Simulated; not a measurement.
# Hg2Se2, PBE: a self-consistent calculation at fixed positions

Program: an electronic-structure code (development build), plane waves with its own PAW datasets. The cell is a known structure type with other elements put in, at an estimated volume. It was generated, and needn't be a real material.

## Input

Lengths are in Å, energies in eV and positions fractional. Keys for the starting density, mixing and convergence are left out.

```yaml
crystal:
  lattice:
    - [2.135782, 3.699283, 0.0]
    - [-2.135782, 3.699283, 0.0]
    - [0.0, 0.0, 7.008372]
  atoms:
    - { symbol: Hg, position: [0.33333, 0.33334, 0.0] }
    - { symbol: Hg, position: [0.66666, 0.66667, 0.5] }
    - { symbol: Se, position: [0.33333, 0.33334, 0.385] }
    - { symbol: Se, position: [0.66666, 0.66667, 0.885] }
kpoints:
  mp_grid: { grid: [5, 5, 3], shift: [0.0, 0.0, 0.0] }
magnetization:
  spin_polarized: false
scf:
  occupations: { method: fermi_dirac }
  lower_state_search: "off"
hamiltonian:
  pseudopotentials: { kind: paw }
  xc: pbe
basis:
  ecutwfc: 420
```

## Result

- Free energy: -38565.6632 eV per cell, -9641.4158 eV per atom (its zero depends on the PAW datasets)
- Energy extrapolated to zero smearing: -38565.6595 eV per cell
- Valence electrons: 72
- k-points at the start of the run: 10
- Spin: not polarised

Electrons near each atom are the smooth valence density's integral over a sphere (radii in Å: Hg 1.40, Se 1.40). The spheres may overlap, only waves up to 11 Å⁻¹ are summed, and the values aren't ionic charges.

| Atom | Electrons |
|---|---|
| Hg 1 | 18.65 |
| Hg 2 | 18.65 |
| Se 3 | 15.11 |
| Se 4 | 15.11 |

Long-wave Fourier components of the smooth valence density, as its integral over the cell times exp(-iG·r), in electrons:

| h k l | d, Å | Re | Im |
|---|---|---|---|
| 1 1 0 | 3.699 | -26.7 | 0.00 |
| 0 1 0 | 3.699 | -26.7 | 0.00 |
| 1 0 0 | 3.699 | -26.7 | 0.00 |
| 0 0 2 | 3.504 | 30.9 | 23.6 |
| 1 1 1 | 3.272 | 13.1 | 8.21 |
| 1 1 -1 | 3.272 | -13.1 | 8.21 |
| 0 1 1 | 3.272 | -13.1 | -8.21 |
| 0 1 -1 | 3.272 | 13.1 | -8.21 |
| 1 0 1 | 3.272 | -13.1 | -8.21 |
| 1 0 -1 | 3.272 | 13.1 | -8.21 |
| 0 1 2 | 2.544 | -11.9 | -9.58 |
| 0 1 -2 | 2.544 | -11.9 | 9.58 |
| 1 0 2 | 2.544 | -11.9 | -9.58 |
| 1 0 -2 | 2.544 | -11.9 | 9.58 |

This state isn't known to be the ground state.
